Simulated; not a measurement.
# Pb2Cr2Ge6, PBE: a self-consistent calculation at fixed positions

Program: an electronic-structure code (development build), plane waves with its own PAW datasets. The cell is a known structure type with other elements put in, then strained and with its atoms displaced. It was generated, and needn't be a real material.

## Input

Lengths are in Å, energies in eV and positions fractional. Keys for the starting density, mixing and convergence are left out.

```yaml
crystal:
  lattice:
    - [3.140533, 5.37101, 0.02192]
    - [-3.192505, 5.401016, 0.026946]
    - [-0.004668, 0.026202, 5.614575]
  atoms:
    - { symbol: Pb, position: [0.377851, 0.287132, 0.745995] }
    - { symbol: Pb, position: [0.650927, 0.682631, 0.278715] }
    - { symbol: Cr, position: [0.004684, 0.970606, 0.97307] }
    - { symbol: Cr, position: [0.026271, 0.981267, 0.529131] }
    - { symbol: Ge, position: [0.19836, 0.19642, 0.242105] }
    - { symbol: Ge, position: [0.815222, 0.40578, 0.735678] }
    - { symbol: Ge, position: [0.610007, 0.206666, 0.215923] }
    - { symbol: Ge, position: [0.78476, 0.814653, 0.754046] }
    - { symbol: Ge, position: [0.185731, 0.610152, 0.239183] }
    - { symbol: Ge, position: [0.398537, 0.837438, 0.763104] }
kpoints:
  mp_grid: { grid: [4, 4, 3], shift: [0.5, 0.5, 0.0] }
magnetization:
  spin_polarized: false
scf:
  occupations: { method: fermi_dirac }
  lower_state_search: "off"
hamiltonian:
  pseudopotentials: { kind: paw }
  xc: pbe
basis:
  ecutwfc: 420
```

## Result

- Free energy: -56334.1606 eV per cell, -5633.4161 eV per atom (its zero depends on the PAW datasets)
- Energy extrapolated to zero smearing: -56334.0690 eV per cell
- Valence electrons: 140
- k-points at the start of the run: 24
- Spin: not polarised

Electrons near each atom are the smooth valence density's integral over a sphere (radii in Å: Pb 1.40, Cr 1.40, Ge 1.40). The spheres may overlap, only waves up to 11 Å⁻¹ are summed, and the values aren't ionic charges.

| Atom | Electrons |
|---|---|
| Pb 1 | 12.00 |
| Pb 2 | 12.00 |
| Cr 3 | 13.56 |
| Cr 4 | 13.44 |
| Ge 5 | 12.94 |
| Ge 6 | 12.94 |
| Ge 7 | 12.94 |
| Ge 8 | 13.26 |
| Ge 9 | 13.00 |
| Ge 10 | 13.20 |

Long-wave Fourier components of the smooth valence density, as its integral over the cell times exp(-iG·r), in electrons:

| h k l | d, Å | Re | Im |
|---|---|---|---|
| 0 0 1 | 5.614 | 2.01 | 4.77 |
| 0 1 0 | 5.482 | 16.0 | 2.36 |
| 1 0 0 | 5.436 | 6.69 | -0.24 |
| 1 1 0 | 5.386 | 5.18 | -0.38 |
| 0 1 1 | 3.934 | -7.85 | 7.07 |
| 1 0 1 | 3.912 | -14.6 | 0.26 |
| 0 1 -1 | 3.911 | 12.5 | -9.60 |
| 1 1 1 | 3.905 | 13.9 | 5.10 |
| 1 0 -1 | 3.899 | 12.5 | -1.50 |
| 1 1 -1 | 3.869 | -11.4 | 7.26 |
| 1 -1 0 | 3.166 | 18.2 | -8.51 |
| 1 2 0 | 3.136 | 20.5 | 1.41 |
| 2 1 0 | 3.111 | 22.4 | -1.34 |
| 0 0 2 | 2.807 | -51.0 | -3.87 |

This state isn't known to be the ground state.
